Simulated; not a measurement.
# K2Sn2As2, PBE: a self-consistent calculation at fixed positions

Program: an electronic-structure code (development build), plane waves with its own PAW datasets. The cell is a crystal's, with a point defect. It was generated, and needn't be a real material.

## Input

Lengths are in Å, energies in eV and positions fractional. Keys for the starting density, mixing and convergence are left out.

```yaml
crystal:
  lattice:
    - [4.169499, 0.003458, -0.039542]
    - [-2.081755, 3.482867, -0.026415]
    - [-0.123786, -0.16695, 13.182664]
  atoms:
    - { symbol: K, position: [0.297141, 0.707032, 0.983805] }
    - { symbol: Sn, position: [0.671544, 0.354169, 0.495042] }
    - { symbol: As, position: [0.345279, 0.688378, 0.672082] }
    - { symbol: As, position: [0.662446, 0.349494, 0.164351] }
    - { symbol: Sn, position: [0.966502, 0.971764, 0.260668] }
    - { symbol: K, position: [0.978998, 0.99554, 0.788038] }
kpoints:
  mp_grid: { grid: [5, 5, 2], shift: [0.0, 0.5, 0.0] }
magnetization:
  spin_polarized: false
scf:
  occupations: { method: gaussian, width: 0.1498 }
  lower_state_search: "off"
hamiltonian:
  pseudopotentials: { kind: paw }
  xc: pbe
basis:
  ecutwfc: 420
```

## Result

- Free energy: -24834.9313 eV per cell, -4139.1552 eV per atom (its zero depends on the PAW datasets)
- Energy extrapolated to zero smearing: -24834.9158 eV per cell
- Valence electrons: 76
- k-points at the start of the run: 26
- Spin: not polarised

Electrons near each atom are the smooth valence density's integral over a sphere (radii in Å: K 1.40, Sn 1.40, As 1.40). The spheres may overlap, only waves up to 11 Å⁻¹ are summed, and the values aren't ionic charges.

| Atom | Electrons |
|---|---|
| K 1 | 7.86 |
| Sn 2 | 11.91 |
| As 3 | 13.87 |
| As 4 | 14.11 |
| Sn 5 | 12.23 |
| K 6 | 8.02 |

Long-wave Fourier components of the smooth valence density, as the integral over the cell of the density times exp(-iG·r), in electrons:

| h k l | d, Å | Re | Im |
|---|---|---|---|
| 0 0 1 | 13.178 | -3.25 | -4.28 |
| 0 0 2 | 6.589 | -13.5 | -16.1 |
| 0 0 3 | 4.393 | -6.28 | 4.31 |
| 1 0 0 | 3.579 | -3.38 | 5.65 |
| 1 -1 0 | 3.575 | -4.09 | -5.48 |
| 0 1 0 | 3.484 | -2.98 | 1.20 |
| 1 0 -1 | 3.480 | -14.8 | -0.18 |
| 1 -1 -1 | 3.453 | 17.9 | 7.53 |
| 1 -1 1 | 3.448 | -17.3 | -3.89 |
| 1 0 1 | 3.429 | 21.2 | -8.16 |
| 0 1 -1 | 3.390 | 19.1 | 4.61 |
| 0 1 1 | 3.347 | -12.5 | 1.49 |
| 0 0 4 | 3.294 | 15.2 | 15.1 |
| 1 0 -2 | 3.185 | -13.3 | -12.0 |

This state isn't known to be the ground state.
